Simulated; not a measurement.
# Nb3CsO10Sr2, r2SCAN: a self-consistent calculation at fixed positions

Program: an electronic-structure code (development build), plane waves with its own PAW datasets. The cell is strained, with displaced atoms. It was generated, and needn't be a real material.

## Input

Lengths are in Å, energies in eV and positions fractional. Keys for the starting density, mixing and convergence are left out.

```yaml
crystal:
  lattice:
    - [3.85137324, 0.02982641, 0.07569911]
    - [0.02982641, 3.85595883, -0.05521446]
    - [0.29859665, -0.21779451, 15.48755037]
  atoms:
    - { symbol: Nb, position: [0.0008452, 0.99664848, 0.28452029] }
    - { symbol: Nb, position: [0.00149264, 9.247e-05, 0.71692615] }
    - { symbol: Cs, position: [0.50244525, 0.49175167, 0.5001638] }
    - { symbol: Nb, position: [0.99774127, 0.99706568, 0.00093083] }
    - { symbol: O, position: [0.99871957, 0.00945528, 0.12630975] }
    - { symbol: O, position: [0.99064814, 0.00154753, 0.87247184] }
    - { symbol: O, position: [0.00037292, 0.50292817, 0.99970361] }
    - { symbol: O, position: [0.49632252, 0.99933466, 0.99996967] }
    - { symbol: Sr, position: [0.49369606, 0.496728, 0.14560846] }
    - { symbol: Sr, position: [0.50527293, 0.49992533, 0.85506565] }
    - { symbol: O, position: [0.00159055, 0.997477, 0.38776269] }
    - { symbol: O, position: [0.99766215, 0.00714953, 0.61046248] }
    - { symbol: O, position: [0.00254017, 0.49928031, 0.2571756] }
    - { symbol: O, position: [0.50136082, 0.00458765, 0.25620428] }
    - { symbol: O, position: [0.99888554, 0.51121382, 0.74118691] }
    - { symbol: O, position: [0.50114124, 0.99988885, 0.74265654] }
kpoints:
  mp_grid: { grid: [5, 5, 2], shift: [0.0, 0.0, 0.0] }
magnetization:
  spin_polarized: false
scf:
  occupations: { method: fermi_dirac, width: 0.1097 }
  lower_state_search: "off"
hamiltonian:
  pseudopotentials: { kind: paw }
  xc: r2scan
basis:
  ecutwfc: 500
```

## Result

- Free energy: -32194.3596 eV per cell, -2012.1475 eV per atom (its zero depends on the PAW datasets)
- Energy extrapolated to zero smearing: -32194.3595 eV per cell
- Valence electrons: 128
- k-points at the start of the run: 26
- Spin: not polarised

Electrons near each atom are the smooth valence density's integral over a sphere (radii in Å: Nb 1.40, Cs 1.40, O 0.95, Sr 1.40). The spheres may overlap, only waves up to 11 Å⁻¹ are summed, and the values aren't ionic charges.

| Atom | Electrons |
|---|---|
| Nb 1 | 12.98 |
| Nb 2 | 12.79 |
| Cs 3 | 6.69 |
| Nb 4 | 12.44 |
| O 5 | 5.77 |
| O 6 | 5.76 |
| O 7 | 5.88 |
| O 8 | 5.88 |
| Sr 9 | 8.07 |
| Sr 10 | 8.07 |
| O 11 | 6.00 |
| O 12 | 5.92 |
| O 13 | 5.85 |
| O 14 | 5.85 |
| O 15 | 5.86 |
| O 16 | 5.86 |

Long-wave Fourier components of the smooth valence density, as the integral over the cell of the density times exp(-iG·r), in electrons:

| h k l | d, Å | Re | Im |
|---|---|---|---|
| 0 0 1 | 15.474 | 20.5 | -0.06 |
| 0 0 2 | 7.737 | -16.3 | -0.12 |
| 0 0 3 | 5.158 | 13.8 | -0.11 |
| 0 0 4 | 3.869 | 23.7 | -0.32 |
| 0 1 0 | 3.854 | 29.1 | -0.22 |
| 1 0 0 | 3.849 | 29.1 | 0.30 |
| 1 0 1 | 3.770 | 0.43 | 0.11 |
| 0 1 -1 | 3.766 | 1.72 | 0.25 |
| 0 1 1 | 3.715 | 0.81 | 0.21 |
| 1 0 -1 | 3.701 | 1.77 | 0.17 |
| 1 0 2 | 3.501 | -6.43 | 0.14 |
| 0 1 -2 | 3.490 | -5.26 | -0.34 |
| 0 1 2 | 3.411 | -6.42 | -0.20 |
| 1 0 -2 | 3.393 | -5.19 | 0.09 |

This state isn't known to be the ground state.
